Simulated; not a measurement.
# CH3, r2SCAN: a self-consistent calculation at fixed positions

Program: an electronic-structure code (development build), plane waves with its own PAW datasets. The system is an isolated atom, molecule or cluster in a periodic box.

## Input

Lengths are in Å, energies in eV and positions fractional. Keys for the starting density, mixing and convergence are left out.

```yaml
crystal:
  lattice:
    - [9.959532, 0.0, 0.0]
    - [0.0, 8.758347, 0.0]
    - [0.0, 0.0, 10.315059]
  atoms:
    - { symbol: C, position: [0.506734134, 0.461604644, 0.52745728], spin: 1.0 }
    - { symbol: H, position: [0.580402021, 0.504964806, 0.582998077] }
    - { symbol: H, position: [0.530242485, 0.474126215, 0.417001923] }
    - { symbol: H, position: [0.419597979, 0.538395356, 0.544394974] }
kpoints:
  mp_grid: { grid: [1, 1, 1], shift: [0.0, 0.0, 0.0] }
magnetization:
  spin_polarized: true
scf:
  occupations: { method: cold, width: 0.1552 }
hamiltonian:
  pseudopotentials: { kind: paw }
  xc: r2scan
basis:
  ecutwfc: 500
```

## Result

- Free energy: -297.7302 eV per cell, -74.4325 eV per atom (its zero depends on the PAW datasets)
- Energy extrapolated to zero smearing: -297.7302 eV per cell
- Valence electrons: 7
- k-points at the start of the run: 1
- Spin: collinear
- Total spin moment of the cell: about 1.0 μB

Electrons near each atom are the smooth valence density's integral over a sphere (radii in Å: C 1.06, H 0.66). The spheres may overlap, only waves up to 11 Å⁻¹ are summed, and the values aren't ionic charges. The spin moments are the program's own, from other spheres that don't overlap.

| Atom | Electrons | Spin moment, μB |
|---|---|---|
| C 1 | 4.17 | 0.15 |
| H 2 | 0.99 | 0.00 |
| H 3 | 0.78 | 0.00 |
| H 4 | 0.85 | 0.00 |

Long-wave Fourier components of the smooth valence density, as its integral over the cell times exp(-iG·r), in electrons:

| h k l | d, Å | Re | Im |
|---|---|---|---|
| 0 0 1 | 10.315 | -6.37 | 0.93 |
| 1 0 0 | 9.960 | -6.43 | 0.33 |
| 0 1 0 | 8.758 | -6.42 | -0.87 |
| 1 0 1 | 7.165 | 5.82 | -1.07 |
| 1 0 -1 | 7.165 | 5.89 | 0.55 |
| 0 1 1 | 6.676 | 5.86 | -0.06 |
| 0 1 -1 | 6.676 | 5.82 | 1.65 |
| 1 1 0 | 6.577 | 6.04 | 0.52 |
| 1 -1 0 | 6.577 | 5.75 | -1.15 |
| 1 1 1 | 5.546 | -5.50 | 0.24 |
| 1 1 -1 | 5.546 | -5.52 | -1.28 |
| 1 -1 1 | 5.546 | -5.18 | 1.75 |
| 1 -1 -1 | 5.546 | -5.30 | 0.28 |
| 0 0 2 | 5.157 | 4.77 | -1.57 |

This state isn't known to be the ground state.
